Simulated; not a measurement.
# CaO, revPBE: a self-consistent calculation at fixed positions

Program: an electronic-structure code (development build), plane waves with its own PAW datasets. The cell matches entry 1011327 of the Crystallography Open Database, at 0.979 times its volume per atom.

## Input

Lengths are in Å, energies in eV and positions fractional. Keys for the starting density, mixing and convergence are left out.

```yaml
crystal:
  lattice:
    - [0.0, 2.37240056, 2.37240056]
    - [2.37240056, 0.0, 2.37240056]
    - [2.37240056, 2.37240056, 0.0]
  atoms:
    - { symbol: Ca, position: [0.0, 0.0, 0.0] }
    - { symbol: O, position: [0.5, 0.5, 0.5] }
kpoints:
  mp_grid: { grid: [7, 7, 7], shift: [0.0, 0.0, 0.0] }
magnetization:
  spin_polarized: false
scf:
  occupations: { method: fermi_dirac }
  lower_state_search: "off"
hamiltonian:
  pseudopotentials: { kind: paw }
  xc: revpbe
basis:
  ecutwfc: 420
```

## Result

- Free energy: -2391.9288 eV per cell, -1195.9644 eV per atom (its zero depends on the PAW datasets)
- Energy extrapolated to zero smearing: -2391.9288 eV per cell
- Valence electrons: 16
- k-points at the start of the run: 20
- Spin: not polarised

Electrons near each atom are the smooth valence density's integral over a sphere (radii in Å: Ca 1.40, O 0.95). The spheres may overlap, only waves up to 11 Å⁻¹ are summed, and the values aren't ionic charges.

| Atom | Electrons |
|---|---|
| Ca 1 | 8.72 |
| O 2 | 5.70 |

Long-wave Fourier components of the smooth valence density, as its integral over the cell times exp(-iG·r), in electrons:

| h k l | d, Å | Re | Im |
|---|---|---|---|
| 0 0 1 | 2.739 | 0.94 | 0.00 |
| 0 1 0 | 2.739 | 0.94 | 0.00 |
| 1 0 0 | 2.739 | 0.94 | 0.00 |
| 1 1 1 | 2.739 | 0.94 | 0.00 |
| 0 1 1 | 2.372 | 8.32 | 0.00 |
| 1 0 1 | 2.372 | 8.32 | 0.00 |
| 1 1 0 | 2.372 | 8.32 | 0.00 |
| 0 1 -1 | 1.677 | 4.82 | 0.00 |
| 1 0 -1 | 1.677 | 4.82 | 0.00 |
| 1 1 2 | 1.677 | 4.82 | 0.00 |
| 1 2 1 | 1.677 | 4.82 | 0.00 |
| 1 -1 0 | 1.677 | 4.82 | 0.00 |
| 2 1 1 | 1.677 | 4.82 | 0.00 |
| 0 1 2 | 1.431 | 0.19 | 0.00 |

This state isn't known to be the ground state.
